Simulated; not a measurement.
# As2Na6, a composed functional: a self-consistent calculation at fixed positions

Program: an electronic-structure code (development build), plane waves with its own PAW datasets. The cell is a known structure type with other elements put in, at an estimated volume. It was generated, and needn't be a real material.

## Input

Lengths are in Å, energies in eV and positions fractional. Keys for the starting density, mixing and convergence are left out.

```yaml
crystal:
  lattice:
    - [5.224296, 0.0, 0.0]
    - [-2.612148, 4.524377, 0.0]
    - [0.0, 0.0, 9.25855]
  atoms:
    - { symbol: As, position: [0.3333, 0.6667, 0.25] }
    - { symbol: As, position: [0.6666, 0.3333, 0.75] }
    - { symbol: Na, position: [0.0, 0.0, 0.25] }
    - { symbol: Na, position: [0.0, 0.0, 0.75] }
    - { symbol: Na, position: [0.3333, 0.6667, 0.583] }
    - { symbol: Na, position: [0.6666, 0.3333, 0.083] }
    - { symbol: Na, position: [0.3333, 0.6667, 0.917] }
    - { symbol: Na, position: [0.6667, 0.3334, 0.417] }
kpoints:
  mp_grid: { grid: [4, 4, 2], shift: [0.0, 0.0, 0.0] }
magnetization:
  spin_polarized: false
scf:
  occupations: { method: fermi_dirac }
  lower_state_search: "off"
hamiltonian:
  pseudopotentials: { kind: paw }
  xc: { exchange: r2scan, correlation: pbesol }
basis:
  ecutwfc: 500
```

## Result

- Free energy: -18687.7850 eV per cell, -2335.9731 eV per atom (its zero depends on the PAW datasets)
- Energy extrapolated to zero smearing: -18687.7838 eV per cell
- Valence electrons: 84
- k-points at the start of the run: 20
- Spin: not polarised

Electrons near each atom are the smooth valence density's integral over a sphere (radii in Å: As 1.40, Na 1.40). The spheres may overlap, only waves up to 11 Å⁻¹ are summed, and the values aren't ionic charges.

| Atom | Electrons |
|---|---|
| As 1 | 13.96 |
| As 2 | 13.96 |
| Na 3 | 8.25 |
| Na 4 | 8.25 |
| Na 5 | 8.21 |
| Na 6 | 8.21 |
| Na 7 | 8.21 |
| Na 8 | 8.21 |

Long-wave Fourier components of the smooth valence density, as its integral over the cell times exp(-iG·r), in electrons:

| h k l | d, Å | Re | Im |
|---|---|---|---|
| 0 0 2 | 4.629 | -25.6 | 0.00 |
| 0 1 0 | 4.524 | -12.7 | 0.00 |
| 1 0 0 | 4.524 | -12.7 | -0.01 |
| 1 -1 0 | 4.524 | -12.7 | -0.01 |
| 0 1 1 | 4.065 | 8.24 | 0.00 |
| 0 1 -1 | 4.065 | -8.23 | 0.00 |
| 1 0 1 | 4.065 | -8.24 | -0.01 |
| 1 0 -1 | 4.065 | 8.23 | 0.00 |
| 1 -1 1 | 4.065 | 8.23 | 0.00 |
| 1 -1 -1 | 4.065 | -8.23 | 0.00 |
| 0 1 2 | 3.236 | -10.1 | 0.00 |
| 0 1 -2 | 3.236 | -10.1 | 0.00 |
| 1 0 2 | 3.236 | -10.1 | 0.01 |
| 1 0 -2 | 3.236 | -10.1 | 0.00 |

This state isn't known to be the ground state.
